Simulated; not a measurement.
# Pd5TaMn, PBE with spin-orbit coupling: a self-consistent calculation at fixed positions

Program: an electronic-structure code (development build), plane waves with its own PAW datasets. The cell is a known structure type with other elements put in, at an estimated volume. It was generated, and needn't be a real material.

## Input

Lengths are in Å, energies in eV and positions fractional. Keys for the starting density, mixing and convergence are left out.

```yaml
crystal:
  lattice:
    - [3.867748, 0.0, 0.0]
    - [0.0, 3.867748, 0.0]
    - [0.0, 0.0, 6.978142]
  atoms:
    - { symbol: Pd, position: [0.0, 0.5, 0.27938] }
    - { symbol: Pd, position: [0.5, 0.0, 0.27938] }
    - { symbol: Pd, position: [0.0, 0.5, 0.72062] }
    - { symbol: Pd, position: [0.5, 0.0, 0.72062] }
    - { symbol: Pd, position: [0.0, 0.0, 0.0] }
    - { symbol: Ta, position: [0.0, 0.0, 0.5] }
    - { symbol: Mn, position: [0.5, 0.5, 0.0] }
kpoints:
  mp_grid: { grid: [5, 5, 3], shift: [0.5, 0.5, 0.5] }
magnetization:
  noncollinear: true
  spin_orbit: true
scf:
  occupations: { method: gaussian, width: 0.1519 }
hamiltonian:
  pseudopotentials: { kind: paw_fr }
  xc: pbe
basis:
  ecutwfc: 420
```

## Result

- Free energy: -48726.8708 eV per cell, -6960.9815 eV per atom (its zero depends on the PAW datasets)
- Energy extrapolated to zero smearing: -48726.7966 eV per cell
- Valence electrons: 118
- k-points at the start of the run: 12
- Spin: spinor wavefunctions, with every site's spin moment under 0.01 μB

Electrons near each atom are the smooth valence density's integral over a sphere (radii in Å: Pd 1.40, Ta 1.40, Mn 1.40). The spheres may overlap, only waves up to 11 Å⁻¹ are summed, and the values aren't ionic charges.

| Atom | Electrons |
|---|---|
| Pd 1 | 17.65 |
| Pd 2 | 17.65 |
| Pd 3 | 17.65 |
| Pd 4 | 17.65 |
| Pd 5 | 17.44 |
| Ta 6 | 11.82 |
| Mn 7 | 14.39 |

Long-wave Fourier components of the smooth valence density, as its integral over the cell times exp(-iG·r), in electrons:

| h k l | d, Å | Re | Im |
|---|---|---|---|
| 0 0 1 | 6.978 | 7.00 | 0.00 |
| 0 1 0 | 3.868 | 10.2 | 0.00 |
| 1 0 0 | 3.868 | 10.2 | 0.00 |
| 0 0 2 | 3.489 | -16.2 | 0.00 |
| 0 1 1 | 3.383 | -5.80 | 0.00 |
| 0 1 -1 | 3.383 | -5.80 | 0.00 |
| 1 0 1 | 3.383 | -5.80 | 0.00 |
| 1 0 -1 | 3.383 | -5.80 | 0.00 |
| 1 1 0 | 2.735 | -16.6 | 0.00 |
| 1 -1 0 | 2.735 | -16.6 | 0.00 |
| 0 1 2 | 2.591 | 6.19 | 0.00 |
| 0 1 -2 | 2.591 | 6.19 | 0.00 |
| 1 0 2 | 2.591 | 6.19 | 0.00 |
| 1 0 -2 | 2.591 | 6.19 | 0.00 |

A later search on this cell and these settings reached a state 256 meV per atom lower, so the state above isn't the ground state.
